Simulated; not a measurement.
# Ag2Cd4Ga2S8, PBE: a self-consistent calculation at fixed positions

Program: an electronic-structure code (development build), plane waves with its own PAW datasets. The cell is a slab in vacuum. It was generated, and needn't be a real material.

## Input

Lengths are in Å, energies in eV and positions fractional. Keys for the starting density, mixing and convergence are left out.

```yaml
crystal:
  lattice:
    - [6.736186, 0.0, 0.0]
    - [-0.200525, -7.950754, 0.0]
    - [0.0, 0.0, 21.32268711]
  atoms:
    - { symbol: Ag, position: [0.341585, 0.994124, 0.44529469] }
    - { symbol: Ag, position: [0.659158, 0.500539, 0.5973455] }
    - { symbol: Cd, position: [0.830279, 0.25685, 0.44624486] }
    - { symbol: Cd, position: [0.171852, 0.242485, 0.60136356] }
    - { symbol: Cd, position: [0.825396, 0.746971, 0.44682372] }
    - { symbol: Cd, position: [0.171215, 0.746333, 0.59993189] }
    - { symbol: Ga, position: [0.326672, 0.497143, 0.44449017] }
    - { symbol: Ga, position: [0.668343, 0.996186, 0.59878398] }
    - { symbol: S, position: [0.173526, 0.268641, 0.40943328] }
    - { symbol: S, position: [0.820656, 0.2343, 0.56387953] }
    - { symbol: S, position: [0.169347, 0.738183, 0.41345209] }
    - { symbol: S, position: [0.824025, 0.757506, 0.5623905] }
    - { symbol: S, position: [0.675992, 0.994317, 0.39863644] }
    - { symbol: S, position: [0.32331, 0.496266, 0.55407966] }
    - { symbol: S, position: [0.643618, 0.499661, 0.41088458] }
    - { symbol: S, position: [0.360574, 0.993072, 0.56266672] }
kpoints:
  mp_grid: { grid: [3, 3, 1], shift: [0.5, 0.5, 0.0] }
magnetization:
  spin_polarized: false
scf:
  occupations: { method: fermi_dirac }
  lower_state_search: "off"
hamiltonian:
  pseudopotentials: { kind: paw }
  xc: pbe
efield:
  axis: 3
  dipole_correction: true
basis:
  ecutwfc: 420
```

## Result

- Free energy: -62985.0328 eV per cell, -3936.5645 eV per atom (its zero depends on the PAW datasets)
- Energy extrapolated to zero smearing: -62984.9309 eV per cell
- Valence electrons: 192
- k-points at the start of the run: 5
- Spin: not polarised

Electrons near each atom are the smooth valence density's integral over a sphere (radii in Å: Ag 1.40, Cd 1.40, Ga 1.40, S 1.32). The spheres may overlap, only waves up to 11 Å⁻¹ are summed, and the values aren't ionic charges.

| Atom | Electrons |
|---|---|
| Ag 1 | 18.09 |
| Ag 2 | 18.09 |
| Cd 3 | 18.85 |
| Cd 4 | 18.73 |
| Cd 5 | 18.93 |
| Cd 6 | 18.76 |
| Ga 7 | 12.37 |
| Ga 8 | 12.19 |
| S 9 | 5.36 |
| S 10 | 5.42 |
| S 11 | 5.36 |
| S 12 | 5.44 |
| S 13 | 5.27 |
| S 14 | 5.45 |
| S 15 | 5.40 |
| S 16 | 5.44 |

Long-wave Fourier components of the smooth valence density, as the integral over the cell of the density times exp(-iG·r), in electrons:

| h k l | d, Å | Re | Im |
|---|---|---|---|
| 0 0 1 | 21.323 | -167 | 13.6 |
| 0 0 2 | 10.661 | 101 | -16.9 |
| 0 1 0 | 7.951 | -0.94 | 1.15 |
| 0 1 1 | 7.450 | 0.58 | -4.75 |
| 0 1 -1 | 7.450 | 0.58 | 2.35 |
| 0 0 3 | 7.108 | -20.0 | 5.21 |
| 1 0 0 | 6.734 | 2.48 | 0.35 |
| 1 0 1 | 6.421 | 3.97 | -0.29 |
| 1 0 -1 | 6.421 | -8.22 | -2.29 |
| 0 1 2 | 6.374 | 0.45 | 7.11 |
| 0 1 -2 | 6.374 | 0.39 | -4.57 |
| 1 0 2 | 5.693 | -8.51 | 2.51 |
| 1 0 -2 | 5.693 | 10.9 | 4.63 |
| 0 0 4 | 5.331 | -48.5 | 18.7 |

This state isn't known to be the ground state.
